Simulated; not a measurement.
# Cd2Cl2O2H2, a composed functional: a self-consistent calculation at fixed positions

Program: an electronic-structure code (development build), plane waves with its own PAW datasets. The cell is strained, with displaced atoms. It was generated, and needn't be a real material.

## Input

Lengths are in Å, energies in eV and positions fractional. Keys for the starting density, mixing and convergence are left out.

```yaml
crystal:
  lattice:
    - [1.752376, 3.145116, 0.049065]
    - [-1.843284, 3.197602, -0.04393]
    - [0.260945, 0.008318, 10.046834]
  atoms:
    - { symbol: Cd, position: [0.330474, 0.338283, 0.998075] }
    - { symbol: Cd, position: [0.66842, 0.683233, 0.496025] }
    - { symbol: Cl, position: [0.332283, 0.330556, 0.337942] }
    - { symbol: Cl, position: [0.663226, 0.685481, 0.836882] }
    - { symbol: O, position: [0.009363, 0.985253, 0.103824] }
    - { symbol: O, position: [0.998146, 0.011521, 0.601121] }
    - { symbol: H, position: [0.01152, 0.002039, 0.000794] }
    - { symbol: H, position: [0.003698, 0.996726, 0.504343] }
kpoints:
  mp_grid: { grid: [6, 6, 2], shift: [0.0, 0.0, 0.5] }
magnetization:
  spin_polarized: false
scf:
  occupations: { method: methfessel_paxton, width: 0.1474 }
  lower_state_search: "off"
hamiltonian:
  pseudopotentials: { kind: paw }
  xc: { exchange: { rpw86: 0.13, pbe: 0.87 }, correlation: pbe }
basis:
  ecutwfc: 420
```

## Result

- Free energy: -19852.9228 eV per cell, -2481.6153 eV per atom (its zero depends on the PAW datasets)
- Energy extrapolated to zero smearing: -19852.9228 eV per cell
- Valence electrons: 68
- k-points at the start of the run: 36
- Spin: not polarised

Electrons near each atom are the smooth valence density's integral over a sphere (radii in Å: Cd 1.40, Cl 1.28, O 0.95, H 0.66). The spheres may overlap, only waves up to 11 Å⁻¹ are summed, and the values aren't ionic charges.

| Atom | Electrons |
|---|---|
| Cd 1 | 18.72 |
| Cd 2 | 18.73 |
| Cl 3 | 6.23 |
| Cl 4 | 6.22 |
| O 5 | 5.70 |
| O 6 | 5.76 |
| H 7 | 0.96 |
| H 8 | 1.12 |

Long-wave Fourier components of the smooth valence density, as its integral over the cell times exp(-iG·r), in electrons:

| h k l | d, Å | Re | Im |
|---|---|---|---|
| 0 0 1 | 10.037 | -0.09 | -0.28 |
| 0 0 2 | 5.018 | 33.4 | 0.43 |
| 0 0 3 | 3.346 | -0.20 | -0.50 |
| 1 1 0 | 3.170 | -8.88 | 0.94 |
| 0 1 0 | 3.164 | -5.94 | 1.15 |
| 1 0 0 | 3.087 | -6.83 | -0.38 |
| 0 1 -1 | 3.057 | 3.08 | -20.3 |
| 1 1 1 | 3.026 | 6.12 | 19.7 |
| 1 1 -1 | 3.021 | -3.53 | 19.9 |
| 1 0 1 | 2.989 | -4.87 | -20.5 |
| 0 1 1 | 2.980 | -5.86 | -19.4 |
| 1 0 -1 | 2.913 | 4.61 | -20.2 |
| 0 1 -2 | 2.732 | -6.87 | 11.6 |
| 1 0 2 | 2.685 | -7.89 | -11.3 |

This state isn't known to be the ground state.
